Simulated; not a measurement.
# Nb2O10As2, PBE: a self-consistent calculation at fixed positions

Program: an electronic-structure code (development build), plane waves with its own PAW datasets. The cell is a known structure type with other elements put in, at an estimated volume. It was generated, and needn't be a real material.

## Input

Lengths are in Å, energies in eV and positions fractional. Keys for the starting density, mixing and convergence are left out.

```yaml
crystal:
  lattice:
    - [6.511875, 0.0, 0.0]
    - [0.0, 6.511875, 0.0]
    - [0.0, 0.0, 4.180176]
  atoms:
    - { symbol: Nb, position: [0.25, 0.25, 0.7818] }
    - { symbol: Nb, position: [0.75, 0.75, 0.2182] }
    - { symbol: O, position: [0.25, 0.25, 0.2058] }
    - { symbol: O, position: [0.75, 0.75, 0.7942] }
    - { symbol: As, position: [0.25, 0.75, 0.5] }
    - { symbol: As, position: [0.75, 0.25, 0.5] }
    - { symbol: O, position: [0.7694, 0.4443, 0.2866] }
    - { symbol: O, position: [0.0557, 0.7694, 0.2866] }
    - { symbol: O, position: [0.7306, 0.0557, 0.2866] }
    - { symbol: O, position: [0.4443, 0.7306, 0.2866] }
    - { symbol: O, position: [0.2306, 0.5557, 0.7134] }
    - { symbol: O, position: [0.9443, 0.2306, 0.7134] }
    - { symbol: O, position: [0.2694, 0.9443, 0.7134] }
    - { symbol: O, position: [0.5557, 0.2694, 0.7134] }
kpoints:
  mp_grid: { grid: [3, 3, 4], shift: [0.5, 0.5, 0.5] }
magnetization:
  spin_polarized: false
scf:
  occupations: { method: methfessel_paxton, width: 0.0544 }
  lower_state_search: "off"
hamiltonian:
  pseudopotentials: { kind: paw }
  xc: pbe
basis:
  ecutwfc: 420
```

## Result

- Free energy: -24489.4496 eV per cell, -1749.2464 eV per atom (its zero depends on the PAW datasets)
- Energy extrapolated to zero smearing: -24489.4496 eV per cell
- Valence electrons: 116
- k-points at the start of the run: 6
- Spin: not polarised

Electrons near each atom are the smooth valence density's integral over a sphere (radii in Å: Nb 1.40, O 0.95, As 1.40). The spheres may overlap, only waves up to 11 Å⁻¹ are summed, and the values aren't ionic charges.

| Atom | Electrons |
|---|---|
| Nb 1 | 11.96 |
| Nb 2 | 11.96 |
| O 3 | 5.72 |
| O 4 | 5.72 |
| As 5 | 19.14 |
| As 6 | 19.14 |
| O 7 | 6.02 |
| O 8 | 6.02 |
| O 9 | 6.02 |
| O 10 | 6.02 |
| O 11 | 6.02 |
| O 12 | 6.02 |
| O 13 | 6.02 |
| O 14 | 6.02 |

Long-wave Fourier components of the smooth valence density, as its integral over the cell times exp(-iG·r), in electrons:

| h k l | d, Å | Re | Im |
|---|---|---|---|
| 1 1 0 | 4.605 | 9.49 | 0.00 |
| 1 -1 0 | 4.605 | -9.49 | 0.00 |
| 0 0 1 | 4.180 | -26.2 | 0.00 |
| 0 1 1 | 3.518 | 18.0 | 0.00 |
| 0 1 -1 | 3.518 | -18.0 | 0.00 |
| 1 0 1 | 3.518 | 18.0 | 0.00 |
| 1 0 -1 | 3.518 | -18.0 | 0.00 |
| 0 2 0 | 3.256 | -47.9 | 0.00 |
| 2 0 0 | 3.256 | -47.9 | 0.00 |
| 1 1 1 | 3.095 | -28.0 | 0.00 |
| 1 1 -1 | 3.095 | -28.0 | 0.00 |
| 1 -1 1 | 3.095 | 28.0 | 0.00 |
| 1 -1 -1 | 3.095 | 28.0 | 0.00 |
| 0 2 1 | 2.569 | 13.9 | 0.00 |

This state isn't known to be the ground state.
